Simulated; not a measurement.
# Pb4Se4, PBE: a self-consistent calculation at fixed positions

Program: an electronic-structure code (development build), plane waves with its own PAW datasets. The cell is a crystal's, with a point defect. It was generated, and needn't be a real material.

## Input

Lengths are in Å, energies in eV and positions fractional. Keys for the starting density, mixing and convergence are left out.

```yaml
crystal:
  lattice:
    - [-3.128834, 6.21533, 2.990851]
    - [3.152387, -3.170282, 6.130489]
    - [3.152961, 3.129954, -0.020451]
  atoms:
    - { symbol: Pb, position: [0.005108, 0.972679, 0.995489] }
    - { symbol: Pb, position: [0.988819, 0.496585, 0.547067] }
    - { symbol: Pb, position: [0.50943, 0.715781, 0.752425] }
    - { symbol: Se, position: [0.503677, 0.221233, 0.280118] }
    - { symbol: Se, position: [0.235151, 0.402345, 0.838305] }
    - { symbol: Pb, position: [0.247284, 0.873319, 0.345799] }
    - { symbol: Se, position: [0.734611, 0.144397, 0.659724] }
    - { symbol: Se, position: [0.749258, 0.626704, 0.146224] }
kpoints:
  mp_grid: { grid: [3, 3, 4], shift: [0.0, 0.5, 0.5] }
magnetization:
  spin_polarized: false
scf:
  occupations: { method: cold, width: 0.0362 }
  lower_state_search: "off"
hamiltonian:
  pseudopotentials: { kind: paw }
  xc: pbe
basis:
  ecutwfc: 420
```

## Result

- Free energy: -69502.5700 eV per cell, -8687.8213 eV per atom (its zero depends on the PAW datasets)
- Energy extrapolated to zero smearing: -69502.5702 eV per cell
- Valence electrons: 120
- k-points at the start of the run: 18
- Spin: not polarised

Electrons near each atom are the smooth valence density's integral over a sphere (radii in Å: Pb 1.40, Se 1.40). The spheres may overlap, only waves up to 11 Å⁻¹ are summed, and the values aren't ionic charges.

| Atom | Electrons |
|---|---|
| Pb 1 | 11.95 |
| Pb 2 | 11.93 |
| Pb 3 | 11.92 |
| Se 4 | 14.66 |
| Se 5 | 14.91 |
| Pb 6 | 12.04 |
| Se 7 | 14.71 |
| Se 8 | 14.93 |

Long-wave Fourier components of the smooth valence density, as its integral over the cell times exp(-iG·r), in electrons:

| h k l | d, Å | Re | Im |
|---|---|---|---|
| 0 1 0 | 7.430 | -4.90 | -1.57 |
| 1 0 0 | 7.113 | -2.47 | 4.03 |
| 1 -1 0 | 5.754 | -2.68 | -3.84 |
| 1 1 0 | 4.685 | -1.53 | 6.32 |
| 0 0 1 | 4.254 | 0.38 | 3.75 |
| 1 0 1 | 4.227 | 5.76 | 4.62 |
| 0 1 1 | 3.784 | 4.82 | 0.21 |
| 1 -1 1 | 3.782 | -11.4 | -1.26 |
| 0 2 0 | 3.715 | -1.36 | -8.15 |
| 0 1 -1 | 3.607 | -7.01 | 13.9 |
| 1 -2 0 | 3.607 | -7.36 | -21.0 |
| 1 1 1 | 3.575 | -6.29 | 1.45 |
| 2 0 0 | 3.557 | -6.45 | -5.84 |
| 2 -1 0 | 3.496 | 7.19 | -0.58 |

This state isn't known to be the ground state.
